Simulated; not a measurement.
# NiMn3N, a composed functional: a self-consistent calculation at fixed positions

Program: an electronic-structure code (development build), plane waves with its own PAW datasets. The cell is a known structure type with other elements put in, then strained and with its atoms displaced. It was generated, and needn't be a real material.

## Input

Lengths are in Å, energies in eV and positions fractional. Keys for the starting density, mixing and convergence are left out.

```yaml
crystal:
  lattice:
    - [3.937779, -0.013046, 0.004305]
    - [-0.013046, 3.9566, -0.01789]
    - [0.004305, -0.01789, 3.970294]
  atoms:
    - { symbol: Ni, position: [0.029058, 0.984865, 0.990941], spin: 2.0 }
    - { symbol: Mn, position: [0.960965, 0.499566, 0.500273], spin: -4.5 }
    - { symbol: Mn, position: [0.546634, 0.025816, 0.452598], spin: 4.5 }
    - { symbol: Mn, position: [0.501231, 0.486578, 0.99913], spin: -4.5 }
    - { symbol: "N", position: [0.492269, 0.515516, 0.487381], spin: 0.0 }
kpoints:
  mp_grid: { grid: [3, 3, 3], shift: [0, 0, 0] }
magnetization:
  spin_polarized: true
scf:
  occupations: { method: fermi_dirac }
hamiltonian:
  pseudopotentials: { kind: paw }
  xc:
    exchange: pbe
    correlation: pbe
    exx: { coeff: 0.183, omega: 0.293 }
basis:
  ecutwfc: 420
```

## Result

The hybrid ran on the mesh above. Its free energy and density were then corrected to a 5×5×5 mesh, by adding the change that a PBE run showed between the two meshes.

- Free energy: -17917.1110 eV per cell, -3583.4222 eV per atom (its zero depends on the PAW datasets)
- Valence electrons: 68
- k-points at the start of the run: 14
- Spin: collinear
- Total spin moment of the cell: about -3.9 μB

Electrons near each atom are the smooth valence density's integral over a sphere (radii in Å: Ni 1.38, Mn 1.40, N 1.02). The spheres may overlap, only waves up to 11 Å⁻¹ are summed, and the values aren't ionic charges. The spin moments are the program's own, from other spheres that don't overlap.

| Atom | Electrons | Spin moment, μB |
|---|---|---|
| Ni 1 | 17.51 | -0.32 |
| Mn 2 | 14.78 | -3.18 |
| Mn 3 | 14.69 | 3.30 |
| Mn 4 | 14.67 | -3.34 |
| N 5 | 5.20 | 0.03 |

Long-wave Fourier components of the smooth valence density, as the integral over the cell of the density times exp(-iG·r), in electrons:

| h k l | d, Å | Re | Im |
|---|---|---|---|
| 0 0 1 | 3.970 | -0.08 | -2.88 |
| 0 1 0 | 3.956 | -0.79 | -1.13 |
| 1 0 0 | 3.938 | -0.67 | 3.48 |
| 0 1 -1 | 2.815 | 7.53 | 3.62 |
| 1 -1 0 | 2.800 | 6.28 | -5.16 |
| 1 0 1 | 2.799 | 6.64 | -3.58 |
| 1 0 -1 | 2.793 | 4.74 | -11.1 |
| 0 1 1 | 2.790 | 6.45 | -0.28 |
| 1 1 0 | 2.782 | 7.71 | 1.36 |
| 1 -1 1 | 2.297 | 34.0 | -0.41 |
| 1 1 -1 | 2.283 | 31.7 | -4.41 |
| 1 -1 -1 | 2.280 | 32.7 | -6.24 |
| 1 1 1 | 2.273 | 33.9 | 1.00 |
| 0 0 2 | 1.985 | 33.6 | 5.75 |

This state isn't known to be the ground state. The atoms' spin moments are those before the correction to the finer mesh.
